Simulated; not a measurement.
# CsHgBr3, r2SCAN with spin-orbit coupling: a self-consistent calculation at fixed positions

Program: an electronic-structure code (development build), plane waves with its own PAW datasets. The cell matches entry 1010118 of the Crystallography Open Database, at 0.995 times its volume per atom.

## Input

Lengths are in Å, energies in eV and positions fractional. Keys for the starting density, mixing and convergence are left out.

```yaml
crystal:
  lattice:
    - [5.759792, 0.0, 0.0]
    - [0.0, 5.759792, 0.0]
    - [0.0, 0.0, 5.759792]
  atoms:
    - { symbol: Cs, position: [0.0, 0.0, 0.0] }
    - { symbol: Hg, position: [0.5, 0.5, 0.5] }
    - { symbol: Br, position: [0.0, 0.5, 0.5] }
    - { symbol: Br, position: [0.5, 0.0, 0.5] }
    - { symbol: Br, position: [0.5, 0.5, 0.0] }
kpoints:
  mp_grid: { grid: [3, 3, 3], shift: [0.5, 0.5, 0.5] }
magnetization:
  noncollinear: true
  spin_orbit: true
scf:
  occupations: { method: fermi_dirac }
hamiltonian:
  pseudopotentials: { kind: paw_fr }
  xc: r2scan
basis:
  ecutwfc: 500
```

## Result

- Free energy: -27850.0006 eV per cell, -5570.0001 eV per atom (its zero depends on the PAW datasets)
- Energy extrapolated to zero smearing: -27849.9960 eV per cell
- Valence electrons: 50
- k-points at the start of the run: 4
- Spin: spinor wavefunctions, with every site's spin moment under 0.01 μB

Electrons near each atom are the smooth valence density's integral over a sphere (radii in Å: Cs 1.40, Hg 1.40, Br 1.40). The spheres may overlap, only waves up to 11 Å⁻¹ are summed, and the values aren't ionic charges.

| Atom | Electrons |
|---|---|
| Cs 1 | 6.66 |
| Hg 2 | 18.33 |
| Br 3 | 6.04 |
| Br 4 | 6.04 |
| Br 5 | 6.04 |

Long-wave Fourier components of the smooth valence density, as its integral over the cell times exp(-iG·r), in electrons:

| h k l | d, Å | Re | Im |
|---|---|---|---|
| 0 0 1 | 5.760 | -16.4 | 0.00 |
| 0 1 0 | 5.760 | -16.4 | 0.00 |
| 1 0 0 | 5.760 | -16.4 | 0.00 |
| 0 1 1 | 4.073 | 15.4 | 0.00 |
| 0 1 -1 | 4.073 | 15.4 | 0.00 |
| 1 0 1 | 4.073 | 15.4 | 0.00 |
| 1 0 -1 | 4.073 | 15.4 | 0.00 |
| 1 1 0 | 4.073 | 15.4 | 0.00 |
| 1 -1 0 | 4.073 | 15.4 | 0.00 |
| 1 1 1 | 3.325 | 0.39 | 0.00 |
| 1 1 -1 | 3.325 | 0.39 | 0.00 |
| 1 -1 1 | 3.325 | 0.39 | 0.00 |
| 1 -1 -1 | 3.325 | 0.39 | 0.00 |
| 0 0 2 | 2.880 | 22.7 | 0.00 |

This state isn't known to be the ground state.
